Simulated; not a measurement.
# CsP3Tl4, PBE0: a self-consistent calculation at fixed positions

Program: an electronic-structure code (development build), plane waves with its own PAW datasets. The cell is a known structure type with other elements put in, at an estimated volume. It was generated, and needn't be a real material.

## Input

Lengths are in Å, energies in eV and positions fractional. Keys for the starting density, mixing and convergence are left out.

```yaml
crystal:
  lattice:
    - [4.513837, 0.0, 0.0]
    - [0.0, 4.513837, 0.0]
    - [0.0, 0.0, 11.416461]
  atoms:
    - { symbol: Cs, position: [0.0, 0.0, 0.5] }
    - { symbol: P, position: [0.5, 0.5, 0.27771] }
    - { symbol: P, position: [0.5, 0.5, 0.72229] }
    - { symbol: P, position: [0.0, 0.0, 0.0] }
    - { symbol: Tl, position: [0.0, 0.5, 0.15339] }
    - { symbol: Tl, position: [0.5, 0.0, 0.15339] }
    - { symbol: Tl, position: [0.0, 0.5, 0.84661] }
    - { symbol: Tl, position: [0.5, 0.0, 0.84661] }
kpoints:
  mp_grid: { grid: [3, 3, 1], shift: [0, 0, 0] }
magnetization:
  spin_polarized: false
scf:
  occupations: { method: fermi_dirac }
hamiltonian:
  pseudopotentials: { kind: paw }
  xc: pbe0
basis:
  ecutwfc: 420
```

## Result

The hybrid ran on the mesh above. Its free energy and density were then corrected to a 4×4×2 mesh, by adding the change that a PBE run showed between the two meshes.

- Free energy: -53719.9437 eV per cell, -6714.9930 eV per atom (its zero depends on the PAW datasets)
- Valence electrons: 76
- k-points at the start of the run: 3
- Spin: not polarised

Electrons near each atom are the smooth valence density's integral over a sphere (radii in Å: Cs 1.40, P 1.39, Tl 1.40). The spheres may overlap, only waves up to 11 Å⁻¹ are summed, and the values aren't ionic charges.

| Atom | Electrons |
|---|---|
| Cs 1 | 6.68 |
| P 2 | 4.41 |
| P 3 | 4.41 |
| P 4 | 4.38 |
| Tl 5 | 11.40 |
| Tl 6 | 11.40 |
| Tl 7 | 11.40 |
| Tl 8 | 11.40 |

Long-wave Fourier components of the smooth valence density, as its integral over the cell times exp(-iG·r), in electrons:

| h k l | d, Å | Re | Im |
|---|---|---|---|
| 0 0 1 | 11.416 | 23.0 | 0.00 |
| 0 0 2 | 5.708 | -12.0 | 0.00 |
| 0 1 0 | 4.514 | 1.84 | 0.00 |
| 1 0 0 | 4.514 | 1.84 | 0.00 |
| 0 1 1 | 4.198 | -0.81 | 0.00 |
| 0 1 -1 | 4.198 | -0.81 | 0.00 |
| 1 0 1 | 4.198 | -0.81 | 0.00 |
| 1 0 -1 | 4.198 | -0.81 | 0.00 |
| 0 0 3 | 3.805 | -32.0 | 0.00 |
| 0 1 2 | 3.541 | 11.0 | 0.00 |
| 0 1 -2 | 3.541 | 11.0 | 0.00 |
| 1 0 2 | 3.541 | 11.0 | 0.00 |
| 1 0 -2 | 3.541 | 11.0 | 0.00 |
| 1 1 0 | 3.192 | -20.2 | 0.00 |

This state isn't known to be the ground state.
